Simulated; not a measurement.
# O6Ta6N6, PBE: a self-consistent calculation at fixed positions

Program: an electronic-structure code (development build), plane waves with its own PAW datasets. The cell is a slab in vacuum. It was generated, and needn't be a real material.

## Input

Lengths are in Å, energies in eV and positions fractional. Keys for the starting density, mixing and convergence are left out.

```yaml
crystal:
  lattice:
    - [3.936284, 0.0, 0.0]
    - [-0.001315, 7.107178, 0.0]
    - [0.0, 0.0, 24.108485]
  atoms:
    - { symbol: O, position: [0.504201, 0.202677, 0.112556] }
    - { symbol: O, position: [0.480651, 0.713905, 0.361981] }
    - { symbol: Ta, position: [0.983673, 0.209568, 0.106655] }
    - { symbol: Ta, position: [0.986822, 0.707272, 0.362628] }
    - { symbol: O, position: [0.496633, 0.710083, 0.022771] }
    - { symbol: O, position: [0.475894, 0.208846, 0.275316] }
    - { symbol: O, position: [0.482474, 0.710629, 0.193287] }
    - { symbol: O, position: [0.485355, 0.213708, 0.445798] }
    - { symbol: Ta, position: [0.007615, 0.707698, 0.018847] }
    - { symbol: Ta, position: [0.978755, 0.219554, 0.276204] }
    - { symbol: Ta, position: [0.991298, 0.705525, 0.189757] }
    - { symbol: Ta, position: [0.995667, 0.218333, 0.445936] }
    - { symbol: "N", position: [0.011292, 0.705581, 0.108976] }
    - { symbol: "N", position: [0.009487, 0.200649, 0.362587] }
    - { symbol: "N", position: [0.987879, 0.453038, 0.233964] }
    - { symbol: "N", position: [0.969408, 0.96353, 0.489927] }
    - { symbol: "N", position: [0.999076, 0.964965, 0.235062] }
    - { symbol: "N", position: [0.986852, 0.457102, 0.491226] }
kpoints:
  mp_grid: { grid: [5, 3, 1], shift: [0.0, 0.0, 0.0] }
magnetization:
  spin_polarized: false
scf:
  occupations: { method: fermi_dirac }
  lower_state_search: "off"
hamiltonian:
  pseudopotentials: { kind: paw }
  xc: pbe
basis:
  ecutwfc: 420
```

## Result

- Free energy: -65289.0923 eV per cell, -3627.1718 eV per atom (its zero depends on the PAW datasets)
- Energy extrapolated to zero smearing: -65288.7637 eV per cell
- Valence electrons: 144
- k-points at the start of the run: 8
- Spin: not polarised

Electrons near each atom are the smooth valence density's integral over a sphere (radii in Å: O 0.95, Ta 1.40, N 1.02). The spheres may overlap, only waves up to 11 Å⁻¹ are summed, and the values aren't ionic charges.

| Atom | Electrons |
|---|---|
| O 1 | 5.71 |
| O 2 | 5.71 |
| Ta 3 | 10.95 |
| Ta 4 | 10.87 |
| O 5 | 5.71 |
| O 6 | 5.70 |
| O 7 | 5.71 |
| O 8 | 5.67 |
| Ta 9 | 11.12 |
| Ta 10 | 11.69 |
| Ta 11 | 11.61 |
| Ta 12 | 11.74 |
| N 13 | 4.72 |
| N 14 | 4.71 |
| N 15 | 4.78 |
| N 16 | 4.32 |
| N 17 | 4.64 |
| N 18 | 4.38 |

Long-wave Fourier components of the smooth valence density, as the integral over the cell of the density times exp(-iG·r), in electrons:

| h k l | d, Å | Re | Im |
|---|---|---|---|
| 0 0 1 | 24.108 | -1.39 | -88.3 |
| 0 0 2 | 12.054 | 2.27 | -0.44 |
| 0 0 3 | 8.036 | -4.02 | -21.7 |
| 0 1 0 | 7.107 | -1.21 | -0.92 |
| 0 1 1 | 6.817 | -8.81 | 23.4 |
| 0 1 -1 | 6.817 | -2.26 | 23.4 |
| 0 1 2 | 6.122 | 7.30 | 4.29 |
| 0 1 -2 | 6.122 | -8.48 | 0.61 |
| 0 0 4 | 6.027 | 10.7 | 5.00 |
| 0 1 3 | 5.324 | -7.41 | 13.7 |
| 0 1 -3 | 5.324 | 0.55 | 16.5 |
| 0 0 5 | 4.822 | 2.20 | -17.4 |
| 0 1 4 | 4.597 | -2.91 | -2.78 |
| 0 1 -4 | 4.597 | 1.55 | -0.47 |

This state isn't known to be the ground state.
